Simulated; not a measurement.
# STh, HSE06: a self-consistent calculation at fixed positions

Program: an electronic-structure code (development build), plane waves with its own PAW datasets. The cell matches entry 1538652 of the Crystallography Open Database, at 1.045 times its volume per atom.

## Input

Lengths are in Å, energies in eV and positions fractional. Keys for the starting density, mixing and convergence are left out.

```yaml
crystal:
  lattice:
    - [0.0, 2.877726, 2.877726]
    - [2.877726, 0.0, 2.877726]
    - [2.877726, 2.877726, 0.0]
  atoms:
    - { symbol: S, position: [0.0, 0.0, 0.0] }
    - { symbol: Th, position: [0.5, 0.5, 0.5] }
kpoints:
  mp_grid: { grid: [3, 3, 3], shift: [0, 0, 0] }
magnetization:
  spin_polarized: false
scf:
  occupations: { method: fermi_dirac, width: 0.0239 }
hamiltonian:
  pseudopotentials: { kind: paw }
  xc: hse06
basis:
  ecutwfc: 420
```

## Result

The hybrid ran on the mesh above. Its free energy and density were then corrected to a 5×5×5 mesh, by adding the change that a PBE run showed between the two meshes.

- Free energy: -14142.3490 eV per cell, -7071.1745 eV per atom (its zero depends on the PAW datasets)
- Valence electrons: 18
- k-points at the start of the run: 4
- Spin: not polarised

Electrons near each atom are the smooth valence density's integral over a sphere (radii in Å: S 1.32, Th 1.40). The spheres may overlap, only waves up to 11 Å⁻¹ are summed, and the values aren't ionic charges.

| Atom | Electrons |
|---|---|
| S 1 | 5.57 |
| Th 2 | 8.53 |

Long-wave Fourier components of the smooth valence density, as its integral over the cell times exp(-iG·r), in electrons:

| h k l | d, Å | Re | Im |
|---|---|---|---|
| 0 1 0 | 3.323 | -1.49 | 0.00 |
| 1 0 0 | 3.323 | -1.49 | 0.00 |
| 0 0 1 | 3.323 | -1.49 | 0.00 |
| 1 1 1 | 3.323 | -1.49 | 0.00 |
| 0 1 1 | 2.878 | 5.83 | 0.00 |
| 1 0 1 | 2.878 | 5.83 | 0.00 |
| 1 1 0 | 2.878 | 5.83 | 0.00 |
| 0 1 -1 | 2.035 | 2.00 | 0.00 |
| 1 0 -1 | 2.035 | 2.00 | 0.00 |
| 1 1 2 | 2.035 | 2.00 | 0.00 |
| 1 2 1 | 2.035 | 2.00 | 0.00 |
| 1 -1 0 | 2.035 | 2.00 | 0.00 |
| 2 1 1 | 2.035 | 2.00 | 0.00 |
| 0 2 1 | 1.735 | -0.07 | 0.00 |

A later search on this cell and these settings reached a state 1.3 meV per atom lower, so the state above isn't the ground state.
